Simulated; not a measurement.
# Tl4O4Pb2, a composed functional: a self-consistent calculation at fixed positions

Program: an electronic-structure code (development build), plane waves with its own PAW datasets. The cell is a known structure type with other elements put in, then strained and with its atoms displaced. It was generated, and needn't be a real material.

## Input

Lengths are in Å, energies in eV and positions fractional. Keys for the starting density, mixing and convergence are left out.

```yaml
crystal:
  lattice:
    - [2.902699, 4.571617, 3.382022]
    - [6.310649, -0.033893, -0.017555]
    - [-2.951264, 4.589508, -3.363837]
  atoms:
    - { symbol: Tl, position: [0.974902, 0.532265, 0.498764] }
    - { symbol: Tl, position: [0.968507, 0.020157, 0.520855] }
    - { symbol: O, position: [0.684517, 0.885619, 0.751899] }
    - { symbol: O, position: [0.252542, 0.592549, 0.109723] }
    - { symbol: O, position: [0.396169, 0.133755, 0.244859] }
    - { symbol: O, position: [0.759824, 0.358364, 0.87448] }
    - { symbol: Pb, position: [0.377146, 0.73731, 0.880602] }
    - { symbol: Pb, position: [0.676872, 0.232641, 0.126557] }
    - { symbol: Tl, position: [0.510627, 0.961243, 0.469817] }
    - { symbol: Tl, position: [0.994381, 0.473423, 0.976134] }
kpoints:
  mp_grid: { grid: [4, 4, 4], shift: [0.5, 0.0, 0.0] }
magnetization:
  spin_polarized: false
scf:
  occupations: { method: fermi_dirac, width: 0.0668 }
  lower_state_search: "off"
hamiltonian:
  pseudopotentials: { kind: paw }
  xc: { exchange: r2scan, correlation: pbesol }
basis:
  ecutwfc: 500
```

## Result

- Free energy: -72033.3867 eV per cell, -7203.3387 eV per atom (its zero depends on the PAW datasets)
- Energy extrapolated to zero smearing: -72033.3581 eV per cell
- Valence electrons: 104
- k-points at the start of the run: 32
- Spin: not polarised

Electrons near each atom are the smooth valence density's integral over a sphere (radii in Å: Tl 1.40, O 0.95, Pb 1.40). The spheres may overlap, only waves up to 11 Å⁻¹ are summed, and the values aren't ionic charges.

| Atom | Electrons |
|---|---|
| Tl 1 | 11.53 |
| Tl 2 | 11.42 |
| O 3 | 5.73 |
| O 4 | 5.60 |
| O 5 | 5.61 |
| O 6 | 5.83 |
| Pb 7 | 11.83 |
| Pb 8 | 11.93 |
| Tl 9 | 11.38 |
| Tl 10 | 11.53 |

Long-wave Fourier components of the smooth valence density, as its integral over the cell times exp(-iG·r), in electrons:

| h k l | d, Å | Re | Im |
|---|---|---|---|
| 1 0 0 | 5.451 | 1.15 | 8.59 |
| 0 0 1 | 5.430 | 3.62 | 0.72 |
| 0 1 -1 | 5.213 | -8.28 | -2.89 |
| 1 1 0 | 5.163 | -5.98 | 0.28 |
| 0 1 0 | 4.777 | 0.11 | -0.23 |
| 1 0 1 | 4.580 | -12.7 | 2.10 |
| 1 1 -1 | 4.454 | 4.07 | -3.35 |
| 1 0 -1 | 3.381 | -2.46 | -6.47 |
| 1 -1 1 | 3.324 | -25.5 | 6.47 |
| 1 1 1 | 3.289 | 24.1 | 0.76 |
| 0 1 -2 | 3.201 | 2.71 | 4.96 |
| 2 1 0 | 3.186 | -3.45 | 1.94 |
| 1 2 -1 | 3.147 | 3.97 | 5.99 |
| 1 -1 0 | 2.918 | -29.5 | 6.93 |

This state isn't known to be the ground state.
